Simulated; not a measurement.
# Au2Cr2S3, PBE: a self-consistent calculation at fixed positions

Program: an electronic-structure code (development build), plane waves with its own PAW datasets. The cell is a crystal's, with a point defect. It was generated, and needn't be a real material.

## Input

Lengths are in Å, energies in eV and positions fractional. Keys for the starting density, mixing and convergence are left out.

```yaml
crystal:
  lattice:
    - [5.063481, 2.977911, -0.060224]
    - [-1.670338, 2.94762, -0.000216]
    - [-1.740725, 0.941386, 7.492687]
  atoms:
    - { symbol: Au, position: [0.389369, 0.752193, 0.507855], spin: 0.0 }
    - { symbol: Au, position: [0.942109, 0.301477, 0.517891], spin: 0.0 }
    - { symbol: Cr, position: [0.184975, 0.513855, 0.006568], spin: 3.0 }
    - { symbol: Cr, position: [0.630411, 0.937115, 0.008386], spin: -3.0 }
    - { symbol: S, position: [0.424075, 0.593938, 0.824981], spin: 0.0 }
    - { symbol: S, position: [0.383392, 0.839349, 0.17517], spin: 0.0 }
    - { symbol: S, position: [0.809084, 0.512464, 0.19139], spin: 0.0 }
kpoints:
  mp_grid: { grid: [3, 5, 3], shift: [0.5, 0.5, 0.5] }
magnetization:
  spin_polarized: true
  magnetic_field: -6.35
scf:
  occupations: { method: fermi_dirac }
hamiltonian:
  pseudopotentials: { kind: paw }
  xc: pbe
basis:
  ecutwfc: 420
```

## Result

- Free energy: -35758.6679 eV per cell, -5108.3811 eV per atom (its zero depends on the PAW datasets)
- Energy extrapolated to zero smearing: -35758.6050 eV per cell
- Valence electrons: 84
- k-points at the start of the run: 23
- Spin: collinear
- Total spin moment of the cell: about -0.7 μB

Electrons near each atom are the smooth valence density's integral over a sphere (radii in Å: Au 1.40, Cr 1.40, S 1.32). The spheres may overlap, only waves up to 11 Å⁻¹ are summed, and the values aren't ionic charges. The spin moments are the program's own, from other spheres that don't overlap.

| Atom | Electrons | Spin moment, μB |
|---|---|---|
| Au 1 | 17.72 | 0.01 |
| Au 2 | 17.61 | 0.00 |
| Cr 3 | 13.54 | -2.40 |
| Cr 4 | 14.15 | 1.73 |
| S 5 | 5.66 | 0.00 |
| S 6 | 5.73 | 0.04 |
| S 7 | 5.61 | -0.01 |

Long-wave Fourier components of the smooth valence density, as its integral over the cell times exp(-iG·r), in electrons:

| h k l | d, Å | Re | Im |
|---|---|---|---|
| 0 0 1 | 7.482 | -2.35 | -3.29 |
| 1 0 0 | 5.808 | -6.87 | -7.93 |
| 1 0 -1 | 4.960 | -11.6 | 2.29 |
| 1 0 1 | 4.289 | -5.56 | 0.71 |
| 0 0 2 | 3.741 | 41.5 | -8.94 |
| 1 0 -2 | 3.383 | -0.67 | -3.26 |
| 0 1 1 | 3.304 | 3.55 | 4.71 |
| 0 1 0 | 3.304 | -8.50 | 9.89 |
| 1 0 2 | 2.951 | 2.12 | -7.31 |
| 1 1 0 | 2.933 | -1.87 | -12.8 |
| 2 0 0 | 2.904 | 3.39 | 8.99 |
| 1 -1 -1 | 2.894 | 10.3 | -3.18 |
| 2 0 -1 | 2.855 | -16.8 | -35.3 |
| 1 1 1 | 2.851 | -19.2 | 33.7 |

This state isn't known to be the ground state.
